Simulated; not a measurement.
# B3N6LiSr4, PBE: a self-consistent calculation at fixed positions

Program: an electronic-structure code (development build), plane waves with its own PAW datasets. The cell is a slab in vacuum. It was generated, and needn't be a real material.

## Input

Lengths are in Å, energies in eV and positions fractional. Keys for the starting density, mixing and convergence are left out.

```yaml
crystal:
  lattice:
    - [6.50861, 0.0, 0.0]
    - [-2.182157, 6.098567, 0.0]
    - [0.0, 0.0, 18.3531662]
  atoms:
    - { symbol: B, position: [0.184263, 0.829599, 0.44980934] }
    - { symbol: B, position: [0.894984, 0.07741, 0.5956422] }
    - { symbol: B, position: [0.653771, 0.311242, 0.44957389] }
    - { symbol: "N", position: [0.104596, 0.92325, 0.39759783] }
    - { symbol: "N", position: [0.741836, 0.887261, 0.5872732] }
    - { symbol: "N", position: [0.256567, 0.728078, 0.50126521] }
    - { symbol: "N", position: [0.090952, 0.268371, 0.59927251] }
    - { symbol: "N", position: [0.762186, 0.251988, 0.40359536] }
    - { symbol: "N", position: [0.560331, 0.41224, 0.5022971] }
    - { symbol: Li, position: [0.413993, 0.573542, 0.59973066] }
    - { symbol: Sr, position: [0.172593, 0.325536, 0.44289297] }
    - { symbol: Sr, position: [0.415009, 0.056225, 0.60240218] }
    - { symbol: Sr, position: [0.921795, 0.569567, 0.59063576] }
    - { symbol: Sr, position: [0.679637, 0.836153, 0.4489432] }
kpoints:
  mp_grid: { grid: [3, 3, 1], shift: [0.5, 0.0, 0.0] }
magnetization:
  spin_polarized: false
scf:
  occupations: { method: fermi_dirac }
hamiltonian:
  pseudopotentials: { kind: paw }
  xc: pbe
basis:
  ecutwfc: 420
efield:
  axis: 3
  dipole_correction: true
```

## Result

- Free energy: -17161.7581 eV per cell, -1225.8399 eV per atom (its zero depends on the PAW datasets)
- Energy extrapolated to zero smearing: -17161.6934 eV per cell
- Valence electrons: 82
- k-points at the start of the run: 5
- Spin: not polarised

Electrons near each atom are the smooth valence density's integral over a sphere (radii in Å: B 1.15, N 1.02, Li 1.40, Sr 1.40). The spheres may overlap, only waves up to 11 Å⁻¹ are summed, and the values aren't ionic charges.

| Atom | Electrons |
|---|---|
| B 1 | 4.52 |
| B 2 | 4.18 |
| B 3 | 4.57 |
| N 4 | 4.96 |
| N 5 | 5.10 |
| N 6 | 5.08 |
| N 7 | 4.88 |
| N 8 | 5.10 |
| N 9 | 4.95 |
| Li 10 | 2.56 |
| Sr 11 | 8.03 |
| Sr 12 | 8.01 |
| Sr 13 | 8.08 |
| Sr 14 | 8.03 |

Long-wave Fourier components of the smooth valence density, as its integral over the cell times exp(-iG·r), in electrons:

| h k l | d, Å | Re | Im |
|---|---|---|---|
| 0 0 1 | 18.353 | -71.0 | 5.76 |
| 0 0 2 | 9.177 | 43.2 | -7.27 |
| 1 0 0 | 6.128 | 3.41 | 0.95 |
| 0 0 3 | 6.118 | -11.0 | 3.37 |
| 0 1 0 | 6.099 | 3.52 | -1.94 |
| 1 0 1 | 5.813 | -1.84 | -1.67 |
| 1 0 -1 | 5.813 | -2.08 | 0.27 |
| 0 1 1 | 5.787 | -2.64 | 0.09 |
| 0 1 -1 | 5.787 | -1.02 | 1.67 |
| 1 -1 0 | 5.309 | -0.74 | 2.06 |
| 1 -1 1 | 5.099 | 0.22 | -3.60 |
| 1 -1 -1 | 5.099 | 0.24 | -0.94 |
| 1 0 2 | 5.096 | -1.61 | 1.16 |
| 1 0 -2 | 5.096 | -1.81 | -1.33 |

This state isn't known to be the ground state.
